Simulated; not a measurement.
# CdPdNa3As2, LDA with spin-orbit coupling: a self-consistent calculation at fixed positions

Program: an electronic-structure code (development build), plane waves with its own PAW datasets. The cell is a crystal's, with a point defect. It was generated, and needn't be a real material.

## Input

Lengths are in Å, energies in eV and positions fractional. Keys for the starting density, mixing and convergence are left out.

```yaml
crystal:
  lattice:
    - [2.810127, 4.791316, -0.048437]
    - [-2.856931, 4.818338, 0.034368]
    - [-2.972434, 1.602256, 8.998894]
  atoms:
    - { symbol: Cd, position: [0.01915, 0.999476, 0.011766] }
    - { symbol: Pd, position: [0.342951, 0.251883, 0.149223], spin: 1, spin_axis: [-0.30926, 0.1667, 0.93625] }
    - { symbol: Na, position: [0.589649, 0.775183, 0.82831] }
    - { symbol: As, position: [0.112529, 0.805596, 0.256441] }
    - { symbol: As, position: [0.884943, 0.195953, 0.713556] }
    - { symbol: Na, position: [0.208593, 0.612441, 0.605601] }
    - { symbol: Na, position: [0.772201, 0.399768, 0.379047] }
kpoints:
  mp_grid: { grid: [4, 4, 2], shift: [0.0, 0.0, 0.5] }
magnetization:
  noncollinear: true
  spin_orbit: true
scf:
  occupations: { method: fermi_dirac, width: 0.0749 }
hamiltonian:
  pseudopotentials: { kind: paw_fr }
  xc: lda
basis:
  ecutwfc: 420
```

## Result

- Free energy: -28912.2790 eV per cell, -4130.3256 eV per atom (its zero depends on the PAW datasets)
- Energy extrapolated to zero smearing: -28912.2445 eV per cell
- Valence electrons: 95
- k-points at the start of the run: 32
- Spin: spinor wavefunctions, with every site's spin moment under 0.01 μB

Electrons near each atom are the smooth valence density's integral over a sphere (radii in Å: Cd 1.40, Pd 1.40, Na 1.40, As 1.40). The spheres may overlap, only waves up to 11 Å⁻¹ are summed, and the values aren't ionic charges.

| Atom | Electrons |
|---|---|
| Cd 1 | 18.94 |
| Pd 2 | 16.89 |
| Na 3 | 8.14 |
| As 4 | 14.04 |
| As 5 | 13.84 |
| Na 6 | 8.16 |
| Na 7 | 8.15 |

Long-wave Fourier components of the smooth valence density, as its integral over the cell times exp(-iG·r), in electrons:

| h k l | d, Å | Re | Im |
|---|---|---|---|
| 0 0 1 | 8.957 | 16.4 | -8.62 |
| 0 1 1 | 4.842 | 23.8 | -3.30 |
| 1 0 0 | 4.760 | 24.0 | -10.1 |
| 1 1 0 | 4.732 | 28.0 | 0.95 |
| 1 0 -1 | 4.609 | 24.0 | -8.57 |
| 0 1 0 | 4.569 | 14.1 | -6.97 |
| 1 1 1 | 4.520 | 13.4 | 4.57 |
| 0 0 2 | 4.479 | -13.7 | -14.5 |
| 0 1 2 | 4.005 | -10.6 | -2.96 |
| 1 1 -1 | 3.914 | -15.1 | -2.50 |
| 1 0 1 | 3.888 | -15.2 | -8.20 |
| 1 0 -2 | 3.653 | 28.4 | 2.79 |
| 0 1 -1 | 3.579 | 24.3 | -3.52 |
| 1 1 2 | 3.576 | 23.6 | 0.80 |

This state isn't known to be the ground state.
